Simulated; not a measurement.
# GaHGeCa, PBEsol with spin-orbit coupling: a self-consistent calculation at fixed positions

Program: an electronic-structure code (development build), plane waves with its own PAW datasets. The cell is strained, with displaced atoms. It was generated, and needn't be a real material.

## Input

Lengths are in Å, energies in eV and positions fractional. Keys for the starting density, mixing and convergence are left out.

```yaml
crystal:
  lattice:
    - [2.17319, 3.680345, -0.007846]
    - [-2.149922, 3.666911, -0.01416]
    - [0.0073, -0.014691, 4.930565]
  atoms:
    - { symbol: Ga, position: [0.647682, 0.67818, 0.547247] }
    - { symbol: H, position: [0.641291, 0.689362, 0.937854] }
    - { symbol: Ge, position: [0.348791, 0.302536, 0.436385] }
    - { symbol: Ca, position: [0.015981, 0.979701, 0.00185] }
kpoints:
  mp_grid: { grid: [5, 5, 4], shift: [0.5, 0.0, 0.5] }
magnetization:
  noncollinear: true
  spin_orbit: true
scf:
  occupations: { method: cold, width: 0.2386 }
hamiltonian:
  pseudopotentials: { kind: paw_fr }
  xc: pbesol
basis:
  ecutwfc: 420
```

## Result

- Free energy: -9807.8154 eV per cell, -2451.9538 eV per atom (its zero depends on the PAW datasets)
- Energy extrapolated to zero smearing: -9807.8160 eV per cell
- Valence electrons: 38
- k-points at the start of the run: 50
- Spin: spinor wavefunctions, with every site's spin moment under 0.01 μB

Electrons near each atom are the smooth valence density's integral over a sphere (radii in Å: Ga 1.40, H 0.66, Ge 1.40, Ca 1.40). The spheres may overlap, only waves up to 11 Å⁻¹ are summed, and the values aren't ionic charges.

| Atom | Electrons |
|---|---|
| Ga 1 | 12.12 |
| H 2 | 0.62 |
| Ge 3 | 13.01 |
| Ca 4 | 8.35 |

Long-wave Fourier components of the smooth valence density, as its integral over the cell times exp(-iG·r), in electrons:

| h k l | d, Å | Re | Im |
|---|---|---|---|
| 0 0 1 | 4.931 | -13.2 | -1.19 |
| 1 0 0 | 3.736 | -6.42 | -0.83 |
| 0 1 0 | 3.716 | -1.79 | 0.34 |
| 1 1 0 | 3.674 | -4.85 | -0.63 |
| 1 0 -1 | 2.978 | 20.8 | -0.13 |
| 1 0 1 | 2.977 | 10.0 | 0.61 |
| 0 1 -1 | 2.975 | 18.1 | 2.02 |
| 0 1 1 | 2.959 | 5.67 | 1.84 |
| 1 1 -1 | 2.954 | 8.62 | -0.74 |
| 1 1 1 | 2.937 | 19.8 | 0.82 |
| 0 0 2 | 2.465 | 17.7 | 1.87 |
| 1 -1 0 | 2.162 | 18.9 | -1.56 |
| 2 1 0 | 2.137 | 19.2 | 1.00 |
| 1 2 0 | 2.125 | 18.8 | 2.52 |

This state isn't known to be the ground state.
